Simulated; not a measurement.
# Mg4B2LuAg2, a composed functional: a self-consistent calculation at fixed positions

Program: an electronic-structure code (development build), plane waves with its own PAW datasets. The cell is a stack of two films. It was generated, and needn't be a real material.

## Input

Lengths are in Å, energies in eV and positions fractional. Keys for the starting density, mixing and convergence are left out.

```yaml
crystal:
  lattice:
    - [4.360019, 0.016289, 0.014309]
    - [2.194116, 3.779243, 0.010554]
    - [0.037983, 0.010419, 11.593474]
  atoms:
    - { symbol: Mg, position: [0.317084, 0.39442, 0.238952] }
    - { symbol: Mg, position: [0.603173, 0.740581, 0.499691] }
    - { symbol: Mg, position: [0.671273, 0.617797, 0.076589] }
    - { symbol: Mg, position: [0.973636, 0.015823, 0.380001] }
    - { symbol: B, position: [0.968754, 0.999034, 0.147907] }
    - { symbol: B, position: [0.332947, 0.308106, 0.461543] }
    - { symbol: Lu, position: [0.435756, 0.460624, 0.797877] }
    - { symbol: Ag, position: [0.812702, 0.756374, 0.876458] }
    - { symbol: Ag, position: [0.120869, 0.109111, 0.726385] }
kpoints:
  mp_grid: { grid: [5, 5, 2], shift: [0.5, 0.5, 0.0] }
magnetization:
  spin_polarized: false
scf:
  occupations: { method: gaussian, width: 0.0189 }
  lower_state_search: "off"
hamiltonian:
  pseudopotentials: { kind: paw }
  xc: { exchange: { b88: 0.69, pbe: 0.31 }, correlation: lyp }
basis:
  ecutwfc: 420
```

## Result

- Free energy: -37957.1737 eV per cell, -4217.4637 eV per atom (its zero depends on the PAW datasets)
- Energy extrapolated to zero smearing: -37957.1735 eV per cell
- Valence electrons: 109
- k-points at the start of the run: 26
- Spin: not polarised

Electrons near each atom are the smooth valence density's integral over a sphere (radii in Å: Mg 1.40, B 1.15, Lu 1.40, Ag 1.40). The spheres may overlap, only waves up to 11 Å⁻¹ are summed, and the values aren't ionic charges.

| Atom | Electrons |
|---|---|
| Mg 1 | 8.92 |
| Mg 2 | 9.00 |
| Mg 3 | 8.95 |
| Mg 4 | 8.97 |
| B 5 | 2.34 |
| B 6 | 2.43 |
| Lu 7 | 23.14 |
| Ag 8 | 18.33 |
| Ag 9 | 18.27 |

Long-wave Fourier components of the smooth valence density, as its integral over the cell times exp(-iG·r), in electrons:

| h k l | d, Å | Re | Im |
|---|---|---|---|
| 0 0 1 | 11.593 | 9.04 | 30.5 |
| 0 0 2 | 5.797 | -26.8 | 23.6 |
| 0 0 3 | 3.864 | -26.0 | -23.0 |
| 1 1 0 | 3.787 | 4.26 | -0.70 |
| 0 1 0 | 3.771 | -10.1 | 6.23 |
| 1 0 0 | 3.762 | -5.98 | 0.26 |
| 1 1 1 | 3.607 | -2.07 | 11.7 |
| 1 1 -1 | 3.593 | -9.69 | 4.99 |
| 0 1 1 | 3.588 | -15.3 | 4.87 |
| 0 1 -1 | 3.584 | -15.6 | 12.9 |
| 1 0 1 | 3.584 | 0.89 | 6.21 |
| 1 0 -1 | 3.574 | -8.02 | 14.4 |
| 1 1 2 | 3.180 | -38.5 | -9.81 |
| 0 1 2 | 3.163 | -2.10 | 23.4 |

This state isn't known to be the ground state.
